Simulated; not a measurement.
# Mn2O4, r2SCAN: a self-consistent calculation at fixed positions

Program: an electronic-structure code (development build), plane waves with its own PAW datasets. The cell is a known structure type with other elements put in, at an estimated volume. It was generated, and needn't be a real material.

## Input

Lengths are in Å, energies in eV and positions fractional. Keys for the starting density, mixing and convergence are left out.

```yaml
crystal:
  lattice:
    - [4.43887555, 0.0, 0.0]
    - [0.0, 4.43887555, 0.0]
    - [0.0, 0.0, 2.91790228]
  atoms:
    - { symbol: Mn, position: [0.0, 0.0, 0.0], spin: 3.0 }
    - { symbol: Mn, position: [0.5, 0.5, 0.5], spin: -3.0 }
    - { symbol: O, position: [0.304, 0.304, 0.0] }
    - { symbol: O, position: [0.696, 0.696, 0.0] }
    - { symbol: O, position: [0.804, 0.196, 0.5] }
    - { symbol: O, position: [0.196, 0.804, 0.5] }
kpoints:
  mp_grid: { grid: [4, 4, 6], shift: [0.0, 0.0, 0.0] }
magnetization:
  spin_polarized: true
scf:
  occupations: { method: gaussian, width: 0.0699 }
hamiltonian:
  pseudopotentials: { kind: paw }
  xc: r2scan
basis:
  ecutwfc: 500
```

## Result

- Free energy: -10083.8764 eV per cell, -1680.6461 eV per atom (its zero depends on the PAW datasets)
- Energy extrapolated to zero smearing: -10083.8764 eV per cell
- Valence electrons: 54
- k-points at the start of the run: 28
- Spin: collinear
- Total spin moment of the cell: about 0.0 μB

Electrons near each atom are the smooth valence density's integral over a sphere (radii in Å: Mn 1.40, O 0.95). The spheres may overlap, only waves up to 11 Å⁻¹ are summed, and the values aren't ionic charges. The spin moments are the program's own, from other spheres that don't overlap.

| Atom | Electrons | Spin moment, μB |
|---|---|---|
| Mn 1 | 15.62 | 2.46 |
| Mn 2 | 15.62 | -2.46 |
| O 3 | 5.74 | -0.04 |
| O 4 | 5.74 | -0.04 |
| O 5 | 5.74 | 0.04 |
| O 6 | 5.74 | 0.04 |

Long-wave Fourier components of the smooth valence density, as its integral over the cell times exp(-iG·r), in electrons:

| h k l | d, Å | Re | Im |
|---|---|---|---|
| 1 1 0 | 3.139 | 22.7 | 0.00 |
| 1 -1 0 | 3.139 | 22.7 | 0.00 |
| 0 1 1 | 2.438 | 12.6 | 0.00 |
| 0 1 -1 | 2.438 | 12.6 | 0.00 |
| 1 0 1 | 2.438 | 12.6 | 0.00 |
| 1 0 -1 | 2.438 | 12.6 | 0.00 |
| 0 2 0 | 2.219 | 5.74 | 0.00 |
| 2 0 0 | 2.219 | 5.74 | 0.00 |
| 1 1 1 | 2.137 | -11.8 | 0.00 |
| 1 1 -1 | 2.137 | -11.8 | 0.00 |
| 1 -1 1 | 2.137 | 11.8 | 0.00 |
| 1 -1 -1 | 2.137 | 11.8 | 0.00 |
| 1 2 0 | 1.985 | 7.12 | 0.00 |
| 1 -2 0 | 1.985 | -7.12 | 0.00 |

This state isn't known to be the ground state.
